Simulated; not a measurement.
# SeO2Tm2, PBE with spin-orbit coupling: a self-consistent calculation at fixed positions

Program: an electronic-structure code (development build), plane waves with its own PAW datasets. The cell is a known structure type with other elements put in, at an estimated volume. It was generated, and needn't be a real material.

## Input

Lengths are in Å, energies in eV and positions fractional. Keys for the starting density, mixing and convergence are left out.

```yaml
crystal:
  lattice:
    - [1.918256, 3.322516, 0.0]
    - [-1.918256, 3.322516, 0.0]
    - [0.0, 0.0, 6.831461]
  atoms:
    - { symbol: Se, position: [0.0, 0.0, 0.0] }
    - { symbol: O, position: [0.3333, 0.3334, 0.62] }
    - { symbol: O, position: [0.6667, 0.6666, 0.38] }
    - { symbol: Tm, position: [0.3333, 0.3334, 0.29], spin: 2, spin_axis: [0.5, 0.86603, 0.0] }
    - { symbol: Tm, position: [0.6667, 0.6666, 0.71], spin: 2, spin_axis: [0.5, 0.86603, 0.0] }
kpoints:
  mp_grid: { grid: [5, 5, 3], shift: [0.0, 0.0, 0.0] }
magnetization:
  noncollinear: true
  spin_orbit: true
scf:
  occupations: { method: cold, width: 0.0318 }
hamiltonian:
  pseudopotentials: { kind: paw_fr }
  xc: pbe
basis:
  ecutwfc: 420
```

## Result

- Free energy: -32466.3802 eV per cell, -6493.2760 eV per atom (its zero depends on the PAW datasets)
- Energy extrapolated to zero smearing: -32466.3790 eV per cell
- Valence electrons: 74
- k-points at the start of the run: 38
- Spin: spinor wavefunctions
- Total spin moment of the cell: about (2.7, 0.3, -0.5) μB

Electrons near each atom are the smooth valence density's integral over a sphere (radii in Å: Se 1.40, O 0.95, Tm 1.40). The spheres may overlap, only waves up to 11 Å⁻¹ are summed, and the values aren't ionic charges. The spin moments are the program's own, under a smooth weight round each atom that overlaps its neighbours', so an atom can show some of a neighbour's spin and they needn't add up to the total.

| Atom | Electrons | Spin moment (x, y, z), μB |
|---|---|---|
| Se 1 | 15.12 | 0.06, 0.01, -0.01 |
| O 2 | 5.69 | 0.08, 0.01, -0.01 |
| O 3 | 5.69 | 0.08, 0.01, -0.01 |
| Tm 4 | 20.86 | 1.23, 0.12, -0.20 |
| Tm 5 | 20.86 | 1.23, 0.12, -0.20 |

Long-wave Fourier components of the smooth valence density, as the integral over the cell of the density times exp(-iG·r), in electrons:

| h k l | d, Å | Re | Im |
|---|---|---|---|
| 0 0 1 | 6.832 | -3.98 | 0.00 |
| 0 0 2 | 3.416 | -16.9 | 0.00 |
| 0 1 0 | 3.322 | -9.82 | 0.00 |
| 1 0 0 | 3.322 | -9.80 | 0.00 |
| 1 1 0 | 3.322 | -9.80 | 0.00 |
| 0 1 1 | 2.988 | -2.65 | 0.00 |
| 0 1 -1 | 2.988 | 38.9 | 0.00 |
| 1 0 1 | 2.988 | -2.66 | 0.00 |
| 1 0 -1 | 2.988 | 38.9 | 0.00 |
| 1 1 1 | 2.988 | 38.9 | 0.00 |
| 1 1 -1 | 2.988 | -2.66 | 0.00 |
| 0 1 2 | 2.382 | 25.4 | 0.00 |
| 0 1 -2 | 2.382 | 16.0 | 0.00 |
| 1 0 2 | 2.382 | 25.4 | 0.00 |

This state isn't known to be the ground state. An open f shell has many self-consistent states, and a run often ends in a higher one.
